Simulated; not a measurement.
# Tm2Pd4Si4, r2SCAN: a self-consistent calculation at fixed positions

Program: an electronic-structure code (development build), plane waves with its own PAW datasets. The cell is strained, with displaced atoms. It was generated, and needn't be a real material.

## Input

Lengths are in Å, energies in eV and positions fractional. Keys for the starting density, mixing and convergence are left out.

```yaml
crystal:
  lattice:
    - [-2.108225, 6.03677, 4.830117]
    - [3.995778, -0.05074, -0.028387]
    - [2.006745, 1.95477, -4.800682]
  atoms:
    - { symbol: Tm, position: [0.999628, 0.977262, 0.019133] }
    - { symbol: Tm, position: [0.513452, 0.977791, 0.53322] }
    - { symbol: Pd, position: [0.378379, 0.267799, 0.900214] }
    - { symbol: Pd, position: [0.851912, 0.220455, 0.374571] }
    - { symbol: Pd, position: [0.130029, 0.741224, 0.615105] }
    - { symbol: Pd, position: [0.625932, 0.715703, 0.146914] }
    - { symbol: Si, position: [0.18155, 0.363312, 0.447583] }
    - { symbol: Si, position: [0.68295, 0.314931, 0.939314] }
    - { symbol: Si, position: [0.309135, 0.600555, 0.06006] }
    - { symbol: Si, position: [0.816811, 0.607696, 0.566965] }
kpoints:
  mp_grid: { grid: [3, 5, 4], shift: [0.0, 0.0, 0.5] }
magnetization:
  spin_polarized: true
scf:
  occupations: { method: fermi_dirac, width: 0.0272 }
hamiltonian:
  pseudopotentials: { kind: paw }
  xc: r2scan
basis:
  ecutwfc: 500
```

## Result

- Free energy: -56351.8283 eV per cell, -5635.1828 eV per atom (its zero depends on the PAW datasets)
- Energy extrapolated to zero smearing: -56351.8154 eV per cell
- Valence electrons: 134
- k-points at the start of the run: 30
- Spin: collinear
- Total spin moment of the cell: about 3.4 μB

Electrons near each atom are the smooth valence density's integral over a sphere (radii in Å: Tm 1.40, Pd 1.40, Si 1.40). The spheres may overlap, only waves up to 11 Å⁻¹ are summed, and the values aren't ionic charges. The spin moments are the program's own, from other spheres that don't overlap.

| Atom | Electrons | Spin moment, μB |
|---|---|---|
| Tm 1 | 20.81 | 1.67 |
| Tm 2 | 20.84 | 1.68 |
| Pd 3 | 17.98 | 0.01 |
| Pd 4 | 17.98 | 0.00 |
| Pd 5 | 17.96 | 0.01 |
| Pd 6 | 18.00 | 0.01 |
| Si 7 | 4.06 | 0.00 |
| Si 8 | 4.19 | 0.00 |
| Si 9 | 4.23 | 0.00 |
| Si 10 | 4.24 | 0.00 |

Long-wave Fourier components of the smooth valence density, as its integral over the cell times exp(-iG·r), in electrons:

| h k l | d, Å | Re | Im |
|---|---|---|---|
| 1 0 0 | 7.394 | -2.14 | 3.34 |
| 0 0 1 | 4.974 | -0.36 | -2.00 |
| 1 0 -1 | 4.793 | -21.6 | -0.01 |
| 1 -1 -1 | 3.706 | 35.8 | 0.39 |
| 2 0 0 | 3.697 | 25.5 | -3.59 |
| 1 0 1 | 3.678 | 30.1 | -6.87 |
| 0 1 0 | 3.669 | 27.2 | 4.07 |
| 1 -1 0 | 3.537 | 2.04 | 1.51 |
| 0 1 1 | 3.484 | -3.47 | -2.99 |
| 2 0 -1 | 3.467 | 3.94 | 2.54 |
| 2 -1 -1 | 3.165 | -0.40 | -1.25 |
| 1 1 0 | 3.083 | 5.10 | 4.78 |
| 2 -1 0 | 2.861 | -11.2 | -5.42 |
| 1 1 1 | 2.789 | -9.73 | -3.45 |

This state isn't known to be the ground state. An open f shell has many self-consistent states, and a run often ends in a higher one.
